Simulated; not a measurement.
# Au2LuSi2, PBE: a self-consistent calculation at fixed positions

Program: an electronic-structure code (development build), plane waves with its own PAW datasets. The cell is a known structure type with other elements put in, at an estimated volume. It was generated, and needn't be a real material.

## Input

Lengths are in Å, energies in eV and positions fractional. Keys for the starting density, mixing and convergence are left out.

```yaml
crystal:
  lattice:
    - [0.0, 4.253794, 0.0]
    - [4.253794, 0.0, 0.0]
    - [2.126897, 2.126897, -4.942504]
  atoms:
    - { symbol: Au, position: [0.75, 0.25, 0.5] }
    - { symbol: Au, position: [0.25, 0.75, 0.5] }
    - { symbol: Lu, position: [0.0, 0.0, 0.0] }
    - { symbol: Si, position: [0.375, 0.375, 0.25] }
    - { symbol: Si, position: [0.625, 0.625, 0.75] }
kpoints:
  mp_grid: { grid: [5, 5, 4], shift: [0.0, 0.0, 0.5] }
magnetization:
  spin_polarized: false
scf:
  occupations: { method: fermi_dirac }
  lower_state_search: "off"
hamiltonian:
  pseudopotentials: { kind: paw }
  xc: pbe
basis:
  ecutwfc: 420
```

## Result

- Free energy: -42304.7085 eV per cell, -8460.9417 eV per atom (its zero depends on the PAW datasets)
- Energy extrapolated to zero smearing: -42304.6963 eV per cell
- Valence electrons: 71
- k-points at the start of the run: 30
- Spin: not polarised

Electrons near each atom are the smooth valence density's integral over a sphere (radii in Å: Au 1.40, Lu 1.40, Si 1.40). The spheres may overlap, only waves up to 11 Å⁻¹ are summed, and the values aren't ionic charges.

| Atom | Electrons |
|---|---|
| Au 1 | 18.19 |
| Au 2 | 18.19 |
| Lu 3 | 22.74 |
| Si 4 | 3.72 |
| Si 5 | 3.72 |

Long-wave Fourier components of the smooth valence density, as its integral over the cell times exp(-iG·r), in electrons:

| h k l | d, Å | Re | Im |
|---|---|---|---|
| 0 0 1 | 4.942 | -10.1 | 0.00 |
| 0 1 0 | 3.907 | 16.8 | 0.00 |
| 0 1 1 | 3.907 | 16.8 | 0.00 |
| 1 0 0 | 3.907 | 16.8 | 0.00 |
| 1 0 1 | 3.907 | 16.8 | 0.00 |
| 1 1 1 | 3.008 | -4.20 | 0.00 |
| 1 -1 0 | 3.008 | -4.19 | 0.00 |
| 0 1 2 | 2.605 | 16.5 | 0.00 |
| 0 1 -1 | 2.605 | 16.5 | 0.00 |
| 1 0 2 | 2.605 | 16.5 | 0.00 |
| 1 0 -1 | 2.605 | 16.5 | 0.00 |
| 1 1 0 | 2.570 | 35.5 | 0.00 |
| 1 1 2 | 2.570 | 35.5 | 0.00 |
| 1 -1 1 | 2.570 | 35.5 | 0.00 |

This state isn't known to be the ground state.
